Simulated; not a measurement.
# TlS2Cr, r2SCAN: a self-consistent calculation at fixed positions

Program: an electronic-structure code (development build), plane waves with its own PAW datasets. The cell is a slab in vacuum. It was generated, and needn't be a real material.

## Input

Lengths are in Å, energies in eV and positions fractional. Keys for the starting density, mixing and convergence are left out.

```yaml
crystal:
  lattice:
    - [7.649173, 0.0, 0.0]
    - [-2.505065, 8.568573, 0.0]
    - [0.0, 0.0, 11.485272]
  atoms:
    - { symbol: Tl, position: [0.507117, 0.392492, 0.063052] }
    - { symbol: S, position: [0.179848, 0.537528, 0.039653] }
    - { symbol: Cr, position: [0.008434, 0.288071, 0.082625] }
    - { symbol: S, position: [0.840377, 0.675028, 0.019093] }
kpoints:
  mp_grid: { grid: [3, 2, 1], shift: [0.5, 0.0, 0.0] }
magnetization:
  spin_polarized: true
scf:
  occupations: { method: fermi_dirac }
hamiltonian:
  pseudopotentials: { kind: paw }
  xc: r2scan
basis:
  ecutwfc: 500
```

## Result

- Free energy: -16648.4630 eV per cell, -4162.1157 eV per atom (its zero depends on the PAW datasets)
- Energy extrapolated to zero smearing: -16648.4226 eV per cell
- Valence electrons: 39
- k-points at the start of the run: 4
- Spin: collinear
- Total spin moment of the cell: about 3.0 μB

Electrons near each atom are the smooth valence density's integral over a sphere (radii in Å: Tl 1.40, S 1.32, Cr 1.40). The spheres may overlap, only waves up to 11 Å⁻¹ are summed, and the values aren't ionic charges. The spin moments are the program's own, from other spheres that don't overlap.

| Atom | Electrons | Spin moment, μB |
|---|---|---|
| Tl 1 | 11.11 | 0.00 |
| S 2 | 5.10 | -0.42 |
| Cr 3 | 12.84 | 3.68 |
| S 4 | 4.87 | -1.06 |

Long-wave Fourier components of the smooth valence density, as its integral over the cell times exp(-iG·r), in electrons:

| h k l | d, Å | Re | Im |
|---|---|---|---|
| 0 0 1 | 11.485 | 34.3 | -13.4 |
| 0 1 0 | 8.569 | -20.3 | -13.5 |
| 1 0 0 | 7.342 | 6.64 | -0.68 |
| 0 1 1 | 6.868 | -25.9 | -4.73 |
| 0 1 -1 | 6.868 | -10.2 | -17.6 |
| 1 -1 0 | 6.558 | 5.25 | 4.59 |
| 1 0 1 | 6.186 | 4.72 | -3.22 |
| 1 0 -1 | 6.186 | 6.40 | 2.32 |
| 0 0 2 | 5.743 | 22.7 | -21.5 |
| 1 -1 1 | 5.695 | 8.42 | 2.01 |
| 1 -1 -1 | 5.695 | 1.18 | 4.91 |
| 1 1 0 | 4.933 | -1.04 | -0.44 |
| 0 1 2 | 4.770 | -25.1 | 5.03 |
| 0 1 -2 | 4.770 | 0.19 | -15.8 |

This state isn't known to be the ground state.
